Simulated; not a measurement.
# NiZrCl6, r2SCAN: a self-consistent calculation at fixed positions

Program: an electronic-structure code (development build), plane waves with its own PAW datasets. The cell is a known structure type with other elements put in, at an estimated volume. It was generated, and needn't be a real material.

## Input

Lengths are in Å, energies in eV and positions fractional. Keys for the starting density, mixing and convergence are left out.

```yaml
crystal:
  lattice:
    - [0.0, 5.034446, 5.034446]
    - [5.034446, 0.0, 5.034446]
    - [5.034446, 5.034446, 0.0]
  atoms:
    - { symbol: Ni, position: [0.0, 0.0, 0.0] }
    - { symbol: Zr, position: [0.5, 0.5, 0.5] }
    - { symbol: Cl, position: [0.748, 0.252, 0.252] }
    - { symbol: Cl, position: [0.252, 0.748, 0.252] }
    - { symbol: Cl, position: [0.252, 0.748, 0.748] }
    - { symbol: Cl, position: [0.748, 0.252, 0.748] }
    - { symbol: Cl, position: [0.252, 0.252, 0.748] }
    - { symbol: Cl, position: [0.748, 0.748, 0.252] }
kpoints:
  mp_grid: { grid: [3, 3, 3], shift: [0.0, 0.0, 0.0] }
magnetization:
  spin_polarized: false
scf:
  occupations: { method: fermi_dirac }
  lower_state_search: "off"
hamiltonian:
  pseudopotentials: { kind: paw }
  xc: r2scan
basis:
  ecutwfc: 500
```

## Result

- Free energy: -16552.0438 eV per cell, -2069.0055 eV per atom (its zero depends on the PAW datasets)
- Energy extrapolated to zero smearing: -16551.9414 eV per cell
- Valence electrons: 72
- k-points at the start of the run: 4
- Spin: not polarised

Electrons near each atom are the smooth valence density's integral over a sphere (radii in Å: Ni 1.38, Zr 1.40, Cl 1.28). The spheres may overlap, only waves up to 11 Å⁻¹ are summed, and the values aren't ionic charges.

| Atom | Electrons |
|---|---|
| Ni 1 | 16.90 |
| Zr 2 | 9.81 |
| Cl 3 | 6.22 |
| Cl 4 | 6.22 |
| Cl 5 | 6.22 |
| Cl 6 | 6.22 |
| Cl 7 | 6.22 |
| Cl 8 | 6.22 |

Long-wave Fourier components of the smooth valence density, as its integral over the cell times exp(-iG·r), in electrons:

| h k l | d, Å | Re | Im |
|---|---|---|---|
| 0 0 1 | 5.813 | 6.51 | 0.00 |
| 0 1 0 | 5.813 | 6.51 | 0.00 |
| 1 0 0 | 5.813 | 6.51 | 0.00 |
| 1 1 1 | 5.813 | 6.51 | 0.00 |
| 0 1 1 | 5.034 | 35.3 | 0.00 |
| 1 0 1 | 5.034 | 35.3 | 0.00 |
| 1 1 0 | 5.034 | 35.3 | 0.00 |
| 0 1 -1 | 3.560 | 12.5 | 0.00 |
| 1 0 -1 | 3.560 | 12.5 | 0.00 |
| 1 1 2 | 3.560 | 12.5 | 0.00 |
| 1 2 1 | 3.560 | 12.5 | 0.00 |
| 1 -1 0 | 3.560 | 12.5 | 0.00 |
| 2 1 1 | 3.560 | 12.5 | 0.00 |
| 1 1 -1 | 3.036 | 7.82 | 0.00 |

This state isn't known to be the ground state.
